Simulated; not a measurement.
# Rh2LaGa3Na2H2F4, a composed functional: a self-consistent calculation at fixed positions

Program: an electronic-structure code (development build), plane waves with its own PAW datasets. The cell is a stack of two films. It was generated, and needn't be a real material.

## Input

Lengths are in Å, energies in eV and positions fractional. Keys for the starting density, mixing and convergence are left out.

```yaml
crystal:
  lattice:
    - [3.804419, -0.070014, 0.008264]
    - [0.104615, -5.72165, -0.065448]
    - [0.020037, 0.106204, 9.312406]
  atoms:
    - { symbol: Rh, position: [0.242645, 0.479116, 0.257453], spin: 1.0 }
    - { symbol: Rh, position: [0.234768, 0.975109, 0.432311], spin: 1.0 }
    - { symbol: La, position: [0.239632, 0.98203, 0.084239] }
    - { symbol: Ga, position: [0.752479, 0.729358, 0.344292] }
    - { symbol: Ga, position: [0.739188, 0.234777, 0.34449] }
    - { symbol: Ga, position: [0.745296, 0.480156, 0.085949] }
    - { symbol: Na, position: [0.127812, 0.408307, 0.709713] }
    - { symbol: Na, position: [0.631045, 0.720375, 0.93757] }
    - { symbol: H, position: [0.131407, 0.911126, 0.706932] }
    - { symbol: H, position: [0.631156, 0.222637, 0.943958] }
    - { symbol: F, position: [0.628988, 0.438924, 0.555048] }
    - { symbol: F, position: [0.129652, 0.756952, 0.79542] }
    - { symbol: F, position: [0.120889, 0.066963, 0.621286] }
    - { symbol: F, position: [0.629061, 0.375462, 0.862013] }
kpoints:
  mp_grid: { grid: [5, 3, 2], shift: [0.0, 0.0, 0.0] }
magnetization:
  spin_polarized: true
scf:
  occupations: { method: fermi_dirac }
hamiltonian:
  pseudopotentials: { kind: paw }
  xc: { exchange: rpbe, correlation: none }
basis:
  ecutwfc: 420
```

## Result

- Free energy: -36300.7742 eV per cell, -2592.9124 eV per atom (its zero depends on the PAW datasets)
- Energy extrapolated to zero smearing: -36300.6951 eV per cell
- Valence electrons: 132
- k-points at the start of the run: 16
- Spin: collinear, with every site's spin moment under 0.01 μB

Electrons near each atom are the smooth valence density's integral over a sphere (radii in Å: Rh 1.40, La 1.40, Ga 1.40, Na 1.40, H 0.66, F 0.96). The spheres may overlap, only waves up to 11 Å⁻¹ are summed, and the values aren't ionic charges.

| Atom | Electrons |
|---|---|
| Rh 1 | 16.52 |
| Rh 2 | 16.57 |
| La 3 | 8.31 |
| Ga 4 | 12.25 |
| Ga 5 | 12.19 |
| Ga 6 | 12.39 |
| Na 7 | 8.49 |
| Na 8 | 9.08 |
| H 9 | 0.73 |
| H 10 | 0.73 |
| F 11 | 6.66 |
| F 12 | 6.75 |
| F 13 | 6.83 |
| F 14 | 6.79 |

Long-wave Fourier components of the smooth valence density, as its integral over the cell times exp(-iG·r), in electrons:

| h k l | d, Å | Re | Im |
|---|---|---|---|
| 0 0 1 | 9.310 | -8.99 | -23.1 |
| 0 1 0 | 5.718 | -16.0 | -0.38 |
| 0 1 -1 | 4.923 | -16.1 | 4.80 |
| 0 1 1 | 4.823 | -16.3 | 10.9 |
| 0 0 2 | 4.655 | -6.80 | 17.1 |
| 1 0 0 | 3.803 | 1.45 | 0.08 |
| 0 1 -2 | 3.651 | 29.7 | -3.97 |
| 0 1 2 | 3.570 | 7.48 | 12.1 |
| 1 0 1 | 3.526 | -0.78 | 16.6 |
| 1 0 -1 | 3.514 | -14.5 | 6.94 |
| 1 1 0 | 3.221 | 10.4 | -20.4 |
| 1 -1 0 | 3.114 | 6.26 | -21.6 |
| 0 0 3 | 3.103 | 16.0 | -7.45 |
| 1 1 -1 | 3.053 | -5.37 | -4.36 |

This state isn't known to be the ground state.
